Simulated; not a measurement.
# Te8La6, PBE: a self-consistent calculation at fixed positions

Program: an electronic-structure code (development build), plane waves with its own PAW datasets. The cell matches entry 1538032 of the Crystallography Open Database, at 1.032 times its volume per atom.

## Input

Lengths are in Å, energies in eV and positions fractional. Keys for the starting density, mixing and convergence are left out.

```yaml
crystal:
  lattice:
    - [-4.86494805, 4.86494805, 4.86494805]
    - [4.86494805, -4.86494805, 4.86494805]
    - [4.86494805, 4.86494805, -4.86494805]
  atoms:
    - { symbol: Te, position: [0.166, 0.166, 0.166] }
    - { symbol: Te, position: [0.834, 0.5, 0.0] }
    - { symbol: Te, position: [0.5, 0.0, 0.334] }
    - { symbol: Te, position: [0.0, 0.834, 0.5] }
    - { symbol: Te, position: [0.334, 0.5, 0.0] }
    - { symbol: Te, position: [0.666, 0.666, 0.666] }
    - { symbol: Te, position: [0.0, 0.334, 0.5] }
    - { symbol: Te, position: [0.5, 0.0, 0.834] }
    - { symbol: La, position: [0.25, 0.625, 0.375] }
    - { symbol: La, position: [0.375, 0.25, 0.625] }
    - { symbol: La, position: [0.75, 0.875, 0.125] }
    - { symbol: La, position: [0.125, 0.75, 0.875] }
    - { symbol: La, position: [0.625, 0.375, 0.25] }
    - { symbol: La, position: [0.875, 0.125, 0.75] }
kpoints:
  mp_grid: { grid: [3, 3, 3], shift: [0.5, 0.5, 0.5] }
magnetization:
  spin_polarized: false
scf:
  occupations: { method: cold, width: 0.1732 }
hamiltonian:
  pseudopotentials: { kind: paw }
  xc: pbe
basis:
  ecutwfc: 420
```

## Result

- Free energy: -93362.4599 eV per cell, -6668.7471 eV per atom (its zero depends on the PAW datasets)
- Energy extrapolated to zero smearing: -93362.4273 eV per cell
- Valence electrons: 194
- k-points at the start of the run: 4
- Spin: not polarised

Electrons near each atom are the smooth valence density's integral over a sphere (radii in Å: Te 1.40, La 1.40). The spheres may overlap, only waves up to 11 Å⁻¹ are summed, and the values aren't ionic charges.

| Atom | Electrons |
|---|---|
| Te 1 | 14.19 |
| Te 2 | 14.19 |
| Te 3 | 14.19 |
| Te 4 | 14.19 |
| Te 5 | 14.19 |
| Te 6 | 14.19 |
| Te 7 | 14.19 |
| Te 8 | 14.19 |
| La 9 | 8.16 |
| La 10 | 8.16 |
| La 11 | 8.16 |
| La 12 | 8.16 |
| La 13 | 8.16 |
| La 14 | 8.16 |

Long-wave Fourier components of the smooth valence density, as its integral over the cell times exp(-iG·r), in electrons:

| h k l | d, Å | Re | Im |
|---|---|---|---|
| 0 2 -1 | 3.972 | 22.9 | -3.68 |
| 1 1 0 | 3.972 | -22.9 | -3.68 |
| 1 1 -2 | 3.972 | 22.9 | 3.68 |
| 0 1 1 | 3.972 | -22.9 | -3.68 |
| 0 1 -2 | 3.972 | -22.9 | -3.68 |
| 1 0 1 | 3.972 | -22.9 | -3.68 |
| 1 0 -2 | 3.972 | 22.9 | 3.68 |
| 1 -2 0 | 3.972 | -22.9 | -3.68 |
| 1 -2 1 | 3.972 | 22.9 | 3.68 |
| 2 0 -1 | 3.972 | -22.9 | 3.68 |
| 2 -1 0 | 3.972 | 22.9 | -3.68 |
| 2 -1 -1 | 3.972 | 22.9 | -3.68 |
| 0 0 2 | 3.440 | 11.6 | 0.00 |
| 0 2 0 | 3.440 | 11.6 | 0.00 |

This state isn't known to be the ground state.
